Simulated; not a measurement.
# Sr6P8, r2SCAN: a self-consistent calculation at fixed positions

Program: an electronic-structure code (development build), plane waves with its own PAW datasets. The cell is disordered. It was generated, and needn't be a real material.

## Input

Lengths are in Å, energies in eV and positions fractional. Keys for the starting density, mixing and convergence are left out.

```yaml
crystal:
  lattice:
    - [6.648139, -0.63213, 0.042345]
    - [-0.851866, 6.22441, -0.040799]
    - [-0.201985, 1.00354, 9.319212]
  atoms:
    - { symbol: Sr, position: [0.903617, 0.297327, 0.730163] }
    - { symbol: Sr, position: [0.950168, 0.588253, 0.383701] }
    - { symbol: P, position: [0.61709, 0.857221, 0.836247] }
    - { symbol: P, position: [0.786639, 0.047514, 0.434071] }
    - { symbol: P, position: [0.629642, 0.799371, 0.232601] }
    - { symbol: P, position: [0.472017, 0.183058, 0.845405] }
    - { symbol: Sr, position: [0.798304, 0.263302, 0.10163] }
    - { symbol: Sr, position: [0.180286, 0.898327, 0.659264] }
    - { symbol: Sr, position: [0.023084, 0.838402, 0.024018] }
    - { symbol: Sr, position: [0.365725, 0.49061, 0.039347] }
    - { symbol: P, position: [0.712204, 0.681365, 0.631964] }
    - { symbol: P, position: [0.163478, 0.15264, 0.276924] }
    - { symbol: P, position: [0.478175, 0.310226, 0.524989] }
    - { symbol: P, position: [0.360647, 0.498651, 0.715025] }
kpoints:
  mp_grid: { grid: [3, 3, 2], shift: [0.0, 0.0, 0.0] }
magnetization:
  spin_polarized: false
scf:
  occupations: { method: fermi_dirac }
  lower_state_search: "off"
hamiltonian:
  pseudopotentials: { kind: paw }
  xc: r2scan
basis:
  ecutwfc: 500
```

## Result

- Free energy: -27405.9861 eV per cell, -1957.5704 eV per atom (its zero depends on the PAW datasets)
- Energy extrapolated to zero smearing: -27405.8558 eV per cell
- Valence electrons: 100
- k-points at the start of the run: 10
- Spin: not polarised

Electrons near each atom are the smooth valence density's integral over a sphere (radii in Å: Sr 1.40, P 1.39). The spheres may overlap, only waves up to 11 Å⁻¹ are summed, and the values aren't ionic charges.

| Atom | Electrons |
|---|---|
| Sr 1 | 8.11 |
| Sr 2 | 8.05 |
| P 3 | 4.40 |
| P 4 | 4.12 |
| P 5 | 4.26 |
| P 6 | 4.45 |
| Sr 7 | 8.09 |
| Sr 8 | 8.08 |
| Sr 9 | 8.06 |
| Sr 10 | 8.11 |
| P 11 | 4.37 |
| P 12 | 4.19 |
| P 13 | 4.14 |
| P 14 | 4.49 |

Long-wave Fourier components of the smooth valence density, as the integral over the cell of the density times exp(-iG·r), in electrons:

| h k l | d, Å | Re | Im |
|---|---|---|---|
| 0 0 1 | 9.326 | 4.15 | 6.74 |
| 1 0 0 | 6.501 | 8.26 | 6.01 |
| 0 1 0 | 6.086 | -2.65 | -1.67 |
| 0 1 1 | 5.346 | 0.58 | 0.23 |
| 1 0 -1 | 5.338 | -8.71 | 3.57 |
| 1 0 1 | 5.329 | 1.72 | -7.86 |
| 1 -1 0 | 5.053 | 1.28 | -2.36 |
| 0 1 -1 | 4.879 | -1.17 | -3.97 |
| 0 0 2 | 4.663 | -1.49 | -9.61 |
| 1 -1 -1 | 4.608 | 0.43 | 8.76 |
| 1 -1 1 | 4.294 | 3.34 | 4.48 |
| 1 1 0 | 4.011 | 7.83 | 3.50 |
| 0 1 2 | 3.893 | -4.96 | 4.08 |
| 1 0 -2 | 3.792 | 2.29 | -0.80 |

This state isn't known to be the ground state.
